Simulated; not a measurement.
# O2SeS2, HSE06: a self-consistent calculation at fixed positions

Program: an electronic-structure code (development build), plane waves with its own PAW datasets. The cell is a known structure type with other elements put in, then strained and with its atoms displaced. It was generated, and needn't be a real material.

## Input

Lengths are in Å, energies in eV and positions fractional. Keys for the starting density, mixing and convergence are left out.

```yaml
crystal:
  lattice:
    - [3.58554, 0.018854, -0.021318]
    - [-1.776442, 3.137008, -0.006149]
    - [-0.037628, -0.034256, 6.251952]
  atoms:
    - { symbol: O, position: [0.395387, 0.667759, 0.597566] }
    - { symbol: O, position: [0.656972, 0.286606, 0.413298] }
    - { symbol: Se, position: [0.018281, 0.921037, 0.017232] }
    - { symbol: S, position: [0.354314, 0.727163, 0.290791] }
    - { symbol: S, position: [0.583817, 0.313368, 0.756829] }
kpoints:
  mp_grid: { grid: [4, 4, 2], shift: [0, 0, 0] }
magnetization:
  spin_polarized: false
scf:
  occupations: { method: gaussian, width: 0.0244 }
hamiltonian:
  pseudopotentials: { kind: paw }
  xc: hse06
basis:
  ecutwfc: 420
```

## Result

The hybrid ran on the mesh above. Its free energy and density were then corrected to a 6×6×3 mesh, by adding the change that a PBE run showed between the two meshes.

- Free energy: -8400.0464 eV per cell, -1680.0093 eV per atom (its zero depends on the PAW datasets)
- Valence electrons: 40
- k-points at the start of the run: 20
- Spin: not polarised

Electrons near each atom are the smooth valence density's integral over a sphere (radii in Å: O 0.95, Se 1.40, S 1.32). The spheres may overlap, only waves up to 11 Å⁻¹ are summed, and the values aren't ionic charges.

| Atom | Electrons |
|---|---|
| O 1 | 5.52 |
| O 2 | 5.51 |
| Se 3 | 14.96 |
| S 4 | 5.28 |
| S 5 | 5.08 |

Long-wave Fourier components of the smooth valence density, as its integral over the cell times exp(-iG·r), in electrons:

| h k l | d, Å | Re | Im |
|---|---|---|---|
| 0 0 1 | 6.251 | 3.86 | -1.09 |
| 0 1 0 | 3.146 | 5.07 | 4.93 |
| 1 0 0 | 3.129 | 1.32 | -0.96 |
| 0 0 2 | 3.126 | 9.49 | -1.15 |
| 1 -1 0 | 3.101 | 3.14 | -5.74 |
| 0 1 -1 | 2.822 | 11.2 | 7.02 |
| 1 0 -1 | 2.816 | 14.6 | 0.72 |
| 0 1 1 | 2.798 | 11.9 | 2.66 |
| 1 -1 -1 | 2.784 | 12.7 | -8.40 |
| 1 0 1 | 2.781 | 15.4 | -3.95 |
| 1 -1 1 | 2.773 | 10.5 | -5.81 |
| 0 1 -2 | 2.229 | 0.92 | 4.40 |
| 1 0 -2 | 2.229 | 12.6 | 1.26 |
| 1 -1 -2 | 2.207 | 2.40 | -0.89 |

This state isn't known to be the ground state.
